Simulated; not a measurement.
# NbN, r2SCAN +U: a self-consistent calculation at fixed positions

Program: an electronic-structure code (development build), plane waves with its own PAW datasets. The cell is a known structure type with other elements put in, at an estimated volume. It was generated, and needn't be a real material.

## Input

Lengths are in Å, energies in eV and positions fractional. Keys for the starting density, mixing and convergence are left out.

```yaml
crystal:
  lattice:
    - [0.0, 2.31741224, 2.31741224]
    - [2.31741224, 0.0, 2.31741224]
    - [2.31741224, 2.31741224, 0.0]
  atoms:
    - { symbol: Nb, position: [0.0, 0.0, 0.0], spin: 2.0 }
    - { symbol: "N", position: [0.25, 0.25, 0.25] }
kpoints:
  mp_grid: { grid: [7, 7, 7], shift: [0.0, 0.0, 0.0] }
magnetization:
  spin_polarized: true
scf:
  occupations: { method: fermi_dirac, width: 0.0923 }
hamiltonian:
  pseudopotentials: { kind: paw }
  xc: r2scan
  hubbard:
    projectors: all-electron-ortho-atomic
    sites: [{ species: Nb, l: d, u_eff: 2.27 }]
basis:
  ecutwfc: 500
```

## Result

- Free energy: -4947.4067 eV per cell, -2473.7033 eV per atom (its zero depends on the PAW datasets)
- Energy extrapolated to zero smearing: -4947.3920 eV per cell
- Valence electrons: 18
- k-points at the start of the run: 20
- Spin: collinear, with every site's spin moment under 0.01 μB

Electrons near each atom are the smooth valence density's integral over a sphere (radii in Å: Nb 1.40, N 1.02). The spheres may overlap, only waves up to 11 Å⁻¹ are summed, and the values aren't ionic charges.

| Atom | Electrons |
|---|---|
| Nb 1 | 11.96 |
| N 2 | 5.27 |

Eigenvalues of the Hubbard occupation matrices (spin up; spin down):

- Nb 1 4d: 0.31 0.31 0.44 0.44 0.44; 0.31 0.31 0.44 0.44 0.44

Long-wave Fourier components of the smooth valence density, as the integral over the cell of the density times exp(-iG·r), in electrons:

| h k l | d, Å | Re | Im |
|---|---|---|---|
| 0 0 1 | 2.676 | 5.92 | -3.10 |
| 0 1 0 | 2.676 | 5.92 | -3.10 |
| 1 0 0 | 2.676 | 5.92 | -3.10 |
| 1 1 1 | 2.676 | 5.92 | 3.10 |
| 0 1 1 | 2.317 | 2.10 | 0.00 |
| 1 0 1 | 2.317 | 2.10 | 0.00 |
| 1 1 0 | 2.317 | 2.10 | 0.00 |
| 0 1 -1 | 1.639 | 3.75 | 0.00 |
| 1 0 -1 | 1.639 | 3.75 | 0.00 |
| 1 1 2 | 1.639 | 3.75 | 0.00 |
| 1 -1 0 | 1.639 | 3.75 | 0.00 |
| 1 2 1 | 1.639 | 3.75 | 0.00 |
| 2 1 1 | 1.639 | 3.75 | 0.00 |
| 0 1 2 | 1.397 | 1.37 | 0.81 |

This state isn't known to be the ground state.
